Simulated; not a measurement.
# Os, a composed functional: a self-consistent calculation at fixed positions

Program: an electronic-structure code (development build), plane waves with its own PAW datasets. The cell is a known structure type with other elements put in, then strained and with its atoms displaced. It was generated, and needn't be a real material.

## Input

Lengths are in Å, energies in eV and positions fractional. Keys for the starting density, mixing and convergence are left out.

```yaml
crystal:
  lattice:
    - [-0.030183, 3.027936, -0.006297]
    - [2.935202, -0.030183, 0.000653]
    - [1.451962, 1.504162, -2.599792]
  atoms:
    - { symbol: Os, position: [0.994735, 0.006977, 0.009589] }
kpoints:
  mp_grid: { grid: [4, 5, 5], shift: [0, 0, 0] }
magnetization:
  spin_polarized: false
scf:
  occupations: { method: fermi_dirac, width: 0.0965 }
hamiltonian:
  pseudopotentials: { kind: paw }
  xc: { exchange: pbesol, correlation: pbesol, exx: { coeff: 0.208 } }
basis:
  ecutwfc: 420
```

## Result

The hybrid ran on the mesh above. Its free energy and density were then corrected to a 7×7×7 mesh, by adding the change that a PBEsol run showed between the two meshes.

- Free energy: -11277.1824 eV per cell, -11277.1824 eV per atom (its zero depends on the PAW datasets)
- Valence electrons: 16
- k-points at the start of the run: 51
- Spin: not polarised

Electrons near each atom are the smooth valence density's integral over a sphere (radii in Å: Os 1.40). The spheres may overlap, only waves up to 11 Å⁻¹ are summed, and the values aren't ionic charges.

| Atom | Electrons |
|---|---|
| Os 1 | 14.12 |

Long-wave Fourier components of the smooth valence density, as its integral over the cell times exp(-iG·r), in electrons:

| h k l | d, Å | Re | Im |
|---|---|---|---|
| 1 0 1 | 2.620 | 7.62 | -0.21 |
| 1 0 0 | 2.611 | 7.54 | 0.25 |
| 0 0 1 | 2.597 | 7.57 | -0.46 |
| 0 1 0 | 2.555 | 7.38 | -0.32 |
| 0 1 1 | 2.555 | 7.33 | -0.77 |
| 1 -1 0 | 2.129 | 5.62 | 0.43 |
| 1 1 1 | 2.086 | 5.43 | -0.39 |
| 1 -1 1 | 1.649 | 3.40 | 0.06 |
| 1 -1 -1 | 1.644 | 3.32 | 0.46 |
| 1 1 2 | 1.628 | 3.26 | -0.43 |
| 1 1 0 | 1.624 | 3.26 | -0.04 |
| 2 0 1 | 1.514 | 2.73 | 0.02 |
| 1 0 2 | 1.506 | 2.67 | -0.23 |
| 1 0 -1 | 1.500 | 2.62 | 0.24 |

This state isn't known to be the ground state.
